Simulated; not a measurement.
# Lu2V2O8, PBE: a self-consistent calculation at fixed positions

Program: an electronic-structure code (development build), plane waves with its own PAW datasets. The cell matches entry 9013523 of the Crystallography Open Database, at 1.028 times its volume per atom.

## Input

Lengths are in Å, energies in eV and positions fractional. Keys for the starting density, mixing and convergence are left out.

```yaml
crystal:
  lattice:
    - [-3.549933, 3.549933, 3.16148]
    - [3.549933, -3.549933, 3.16148]
    - [3.549933, 3.549933, -3.16148]
  atoms:
    - { symbol: Lu, position: [0.875, 0.125, 0.75] }
    - { symbol: Lu, position: [0.125, 0.875, 0.25] }
    - { symbol: V, position: [0.625, 0.375, 0.25] }
    - { symbol: V, position: [0.375, 0.625, 0.75] }
    - { symbol: O, position: [0.6449, 0.2076, 0.4373] }
    - { symbol: O, position: [0.2076, 0.2703, 0.5627] }
    - { symbol: O, position: [0.2703, 0.2076, 0.0627] }
    - { symbol: O, position: [0.2076, 0.6449, 0.9373] }
    - { symbol: O, position: [0.3551, 0.7924, 0.5627] }
    - { symbol: O, position: [0.7924, 0.3551, 0.0627] }
    - { symbol: O, position: [0.7297, 0.7924, 0.9373] }
    - { symbol: O, position: [0.7924, 0.7297, 0.4373] }
kpoints:
  mp_grid: { grid: [4, 4, 4], shift: [0.0, 0.0, 0.0] }
magnetization:
  spin_polarized: false
scf:
  occupations: { method: fermi_dirac }
  lower_state_search: "off"
hamiltonian:
  pseudopotentials: { kind: paw }
  xc: pbe
basis:
  ecutwfc: 420
```

## Result

- Free energy: -39845.1057 eV per cell, -3320.4255 eV per atom (its zero depends on the PAW datasets)
- Energy extrapolated to zero smearing: -39845.1057 eV per cell
- Valence electrons: 124
- k-points at the start of the run: 13
- Spin: not polarised

Electrons near each atom are the smooth valence density's integral over a sphere (radii in Å: Lu 1.40, V 1.40, O 0.95). The spheres may overlap, only waves up to 11 Å⁻¹ are summed, and the values aren't ionic charges.

| Atom | Electrons |
|---|---|
| Lu 1 | 22.84 |
| Lu 2 | 22.84 |
| V 3 | 15.01 |
| V 4 | 15.01 |
| O 5 | 5.75 |
| O 6 | 5.75 |
| O 7 | 5.75 |
| O 8 | 5.75 |
| O 9 | 5.75 |
| O 10 | 5.75 |
| O 11 | 5.75 |
| O 12 | 5.75 |

Long-wave Fourier components of the smooth valence density, as its integral over the cell times exp(-iG·r), in electrons:

| h k l | d, Å | Re | Im |
|---|---|---|---|
| 0 1 0 | 4.722 | 12.4 | 0.00 |
| 0 1 -1 | 4.722 | -12.4 | 0.00 |
| 1 0 0 | 4.722 | 12.4 | 0.00 |
| 1 0 -1 | 4.722 | 12.4 | 0.00 |
| 1 -1 -1 | 3.550 | 61.2 | 0.00 |
| 1 -1 1 | 3.550 | -61.2 | 0.00 |
| 1 -2 0 | 2.837 | -2.77 | 0.00 |
| 1 -2 1 | 2.837 | -2.77 | 0.00 |
| 0 1 1 | 2.837 | 2.77 | 0.00 |
| 0 1 -2 | 2.837 | -2.77 | 0.00 |
| 1 0 1 | 2.837 | -2.77 | 0.00 |
| 1 0 -2 | 2.837 | -2.77 | 0.00 |
| 2 -1 0 | 2.837 | -2.77 | 0.00 |
| 2 -1 -1 | 2.837 | 2.77 | 0.00 |

This state isn't known to be the ground state.
